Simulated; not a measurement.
# Se4Ge4, a composed functional: a self-consistent calculation at fixed positions

Program: an electronic-structure code (development build), plane waves with its own PAW datasets. The cell is a known structure type with other elements put in, at an estimated volume, with no exact symmetry. It was generated, and needn't be a real material.

## Input

Lengths are in Å, energies in eV and positions fractional. Keys for the starting density, mixing and convergence are left out.

```yaml
crystal:
  lattice:
    - [11.04164489, -0.06477616, -0.34047423]
    - [-0.02253399, 3.7890444, 0.03278971]
    - [-0.13965315, 0.03866175, 4.36007426]
  atoms:
    - { symbol: Se, position: [0.848945, 0.219614, 0.486128] }
    - { symbol: Se, position: [0.647029, 0.750231, 0.981618] }
    - { symbol: Se, position: [0.353937, 0.256009, 0.011639] }
    - { symbol: Se, position: [0.155683, 0.743537, 0.492406] }
    - { symbol: Ge, position: [0.126961, 0.244735, 0.12986] }
    - { symbol: Ge, position: [0.388264, 0.746961, 0.6364] }
    - { symbol: Ge, position: [0.625252, 0.245206, 0.383452] }
    - { symbol: Ge, position: [0.880818, 0.759053, 0.871522] }
kpoints:
  mp_grid: { grid: [2, 5, 4], shift: [0.5, 0.0, 0.5] }
magnetization:
  spin_polarized: false
scf:
  occupations: { method: fermi_dirac }
  lower_state_search: "off"
hamiltonian:
  pseudopotentials: { kind: paw }
  xc: { exchange: pbe, correlation: lda }
basis:
  ecutwfc: 420
```

## Result

- Free energy: -39353.3547 eV per cell, -4919.1693 eV per atom (its zero depends on the PAW datasets)
- Energy extrapolated to zero smearing: -39353.3538 eV per cell
- Valence electrons: 120
- k-points at the start of the run: 20
- Spin: not polarised

Electrons near each atom are the smooth valence density's integral over a sphere (radii in Å: Se 1.40, Ge 1.40). The spheres may overlap, only waves up to 11 Å⁻¹ are summed, and the values aren't ionic charges.

| Atom | Electrons |
|---|---|
| Se 1 | 15.15 |
| Se 2 | 15.12 |
| Se 3 | 15.14 |
| Se 4 | 15.16 |
| Ge 5 | 12.77 |
| Ge 6 | 12.72 |
| Ge 7 | 12.74 |
| Ge 8 | 12.71 |

Long-wave Fourier components of the smooth valence density, as its integral over the cell times exp(-iG·r), in electrons:

| h k l | d, Å | Re | Im |
|---|---|---|---|
| 1 0 0 | 11.025 | -1.60 | 0.17 |
| 2 0 0 | 5.512 | -14.7 | 0.11 |
| 0 0 1 | 4.353 | -0.26 | -0.29 |
| 1 0 -1 | 4.138 | -5.53 | 1.12 |
| 1 0 1 | 3.965 | -9.50 | -3.33 |
| 0 1 0 | 3.788 | 2.48 | 0.20 |
| 3 0 0 | 3.675 | -2.41 | 0.21 |
| 1 -1 0 | 3.595 | 1.92 | 3.53 |
| 1 1 0 | 3.571 | 1.91 | 2.78 |
| 2 0 -1 | 3.526 | 28.4 | -1.55 |
| 2 0 1 | 3.317 | -25.2 | 3.27 |
| 2 -1 0 | 3.138 | -3.64 | -0.05 |
| 2 1 0 | 3.106 | 2.75 | 3.55 |
| 3 0 -1 | 2.899 | 23.6 | -1.79 |

This state isn't known to be the ground state.
